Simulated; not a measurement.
# Hf4Si4Se4, a composed functional: a self-consistent calculation at fixed positions

Program: an electronic-structure code (development build), plane waves with its own PAW datasets. The cell is a slab in vacuum. It was generated, and needn't be a real material.

## Input

Lengths are in Å, energies in eV and positions fractional. Keys for the starting density, mixing and convergence are left out.

```yaml
crystal:
  lattice:
    - [3.688303, 0.0, 0.0]
    - [-0.153332, -3.702171, 0.0]
    - [0.0, 0.0, 32.17974302]
  atoms:
    - { symbol: Hf, position: [0.533792, 0.023566, 0.39131986] }
    - { symbol: Hf, position: [0.565967, 0.182941, 0.65394629] }
    - { symbol: Hf, position: [0.061338, 0.511619, 0.26414133] }
    - { symbol: Hf, position: [0.024786, 0.604491, 0.5231217] }
    - { symbol: Si, position: [0.00906, 0.03803, 0.33510373] }
    - { symbol: Si, position: [0.073944, 0.244887, 0.58809619] }
    - { symbol: Si, position: [0.472415, 0.571451, 0.32614359] }
    - { symbol: Si, position: [0.536681, 0.658534, 0.59402445] }
    - { symbol: Se, position: [0.551981, 0.148013, 0.48675015] }
    - { symbol: Se, position: [0.60311, 0.270652, 0.73585867] }
    - { symbol: Se, position: [0.040637, 0.553536, 0.42788729] }
    - { symbol: Se, position: [0.983776, 0.70456, 0.68373931] }
kpoints:
  mp_grid: { grid: [5, 5, 1], shift: [0.5, 0.0, 0.0] }
magnetization:
  spin_polarized: false
scf:
  occupations: { method: fermi_dirac }
  lower_state_search: "off"
hamiltonian:
  pseudopotentials: { kind: paw }
  xc: { exchange: r2scan, correlation: pbe }
efield:
  axis: 3
  dipole_correction: true
  amplitude: -0.019
basis:
  ecutwfc: 500
```

## Result

- Free energy: -87395.4677 eV per cell, -7282.9556 eV per atom (its zero depends on the PAW datasets)
- Energy extrapolated to zero smearing: -87395.3849 eV per cell
- Valence electrons: 184
- k-points at the start of the run: 13
- Spin: not polarised

Electrons near each atom are the smooth valence density's integral over a sphere (radii in Å: Hf 1.40, Si 1.40, Se 1.40). The spheres may overlap, only waves up to 11 Å⁻¹ are summed, and the values aren't ionic charges.

| Atom | Electrons |
|---|---|
| Hf 1 | 23.98 |
| Hf 2 | 24.14 |
| Hf 3 | 23.70 |
| Hf 4 | 23.86 |
| Si 5 | 3.61 |
| Si 6 | 3.67 |
| Si 7 | 3.60 |
| Si 8 | 3.63 |
| Se 9 | 15.19 |
| Se 10 | 14.86 |
| Se 11 | 15.19 |
| Se 12 | 15.20 |

Long-wave Fourier components of the smooth valence density, as the integral over the cell of the density times exp(-iG·r), in electrons:

| h k l | d, Å | Re | Im |
|---|---|---|---|
| 0 0 1 | 32.180 | -111 | 2.47 |
| 0 0 2 | 16.090 | -6.30 | -1.52 |
| 0 0 3 | 10.727 | 28.5 | -12.8 |
| 0 0 4 | 8.045 | 18.5 | 32.5 |
| 0 0 5 | 6.436 | -28.4 | -26.8 |
| 0 0 6 | 5.363 | 0.89 | -14.5 |
| 0 0 7 | 4.597 | -4.81 | 54.2 |
| 0 0 8 | 4.022 | 32.6 | -52.3 |
| 0 1 0 | 3.702 | -17.4 | -13.6 |
| 1 0 0 | 3.685 | 2.69 | 10.4 |
| 0 1 1 | 3.678 | 18.0 | 13.5 |
| 0 1 -1 | 3.678 | -12.5 | -7.24 |
| 1 0 1 | 3.661 | -19.2 | -26.2 |
| 1 0 -1 | 3.661 | 21.5 | 14.7 |

This state isn't known to be the ground state.
